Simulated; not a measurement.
# BiRb2NaF6, r2SCAN: a self-consistent calculation at fixed positions

Program: an electronic-structure code (development build), plane waves with its own PAW datasets. The cell is strained, with displaced atoms. It was generated, and needn't be a real material.

## Input

Lengths are in Å, energies in eV and positions fractional. Keys for the starting density, mixing and convergence are left out.

```yaml
crystal:
  lattice:
    - [0.001039, 4.547045, 4.546978]
    - [4.546764, 0.000286, 4.547731]
    - [4.546561, 4.547595, 0.000488]
  atoms:
    - { symbol: Bi, position: [0.002698, 0.002428, 0.9862] }
    - { symbol: Rb, position: [0.252714, 0.248477, 0.246167] }
    - { symbol: Rb, position: [0.749349, 0.740399, 0.750867] }
    - { symbol: Na, position: [0.501863, 0.495348, 0.505699] }
    - { symbol: F, position: [0.768347, 0.234097, 0.23891] }
    - { symbol: F, position: [0.243808, 0.76088, 0.235294] }
    - { symbol: F, position: [0.242168, 0.757358, 0.759362] }
    - { symbol: F, position: [0.765095, 0.241823, 0.760561] }
    - { symbol: F, position: [0.25162, 0.228779, 0.768752] }
    - { symbol: F, position: [0.764569, 0.762673, 0.244108] }
kpoints:
  mp_grid: { grid: [4, 4, 4], shift: [0.0, 0.0, 0.0] }
magnetization:
  spin_polarized: false
scf:
  occupations: { method: fermi_dirac }
  lower_state_search: "off"
hamiltonian:
  pseudopotentials: { kind: paw }
  xc: r2scan
basis:
  ecutwfc: 500
```

## Result

- Free energy: -25324.6742 eV per cell, -2532.4674 eV per atom (its zero depends on the PAW datasets)
- Energy extrapolated to zero smearing: -25324.6742 eV per cell
- Valence electrons: 84
- k-points at the start of the run: 36
- Spin: not polarised

Electrons near each atom are the smooth valence density's integral over a sphere (radii in Å: Bi 1.40, Rb 1.40, Na 1.40, F 0.96). The spheres may overlap, only waves up to 11 Å⁻¹ are summed, and the values aren't ionic charges.

| Atom | Electrons |
|---|---|
| Bi 1 | 12.85 |
| Rb 2 | 7.44 |
| Rb 3 | 7.44 |
| Na 4 | 8.30 |
| F 5 | 6.73 |
| F 6 | 6.72 |
| F 7 | 6.74 |
| F 8 | 6.75 |
| F 9 | 6.74 |
| F 10 | 6.73 |

Long-wave Fourier components of the smooth valence density, as its integral over the cell times exp(-iG·r), in electrons:

| h k l | d, Å | Re | Im |
|---|---|---|---|
| 1 1 1 | 5.251 | 6.70 | 0.64 |
| 0 1 0 | 5.250 | 6.47 | -0.33 |
| 0 0 1 | 5.250 | 6.72 | 1.19 |
| 1 0 0 | 5.249 | 6.00 | -0.21 |
| 1 0 1 | 4.547 | 19.1 | -1.01 |
| 1 1 0 | 4.547 | 19.2 | -0.81 |
| 0 1 1 | 4.546 | 19.1 | -0.36 |
| 0 1 -1 | 3.215 | 13.0 | -0.44 |
| 1 2 1 | 3.215 | 13.0 | 0.82 |
| 1 1 2 | 3.215 | 12.9 | 0.09 |
| 2 1 1 | 3.215 | 13.1 | 1.91 |
| 1 -1 0 | 3.215 | 13.0 | -0.66 |
| 1 0 -1 | 3.215 | 12.9 | -0.76 |
| 2 2 1 | 2.742 | -0.48 | 0.28 |

This state isn't known to be the ground state.
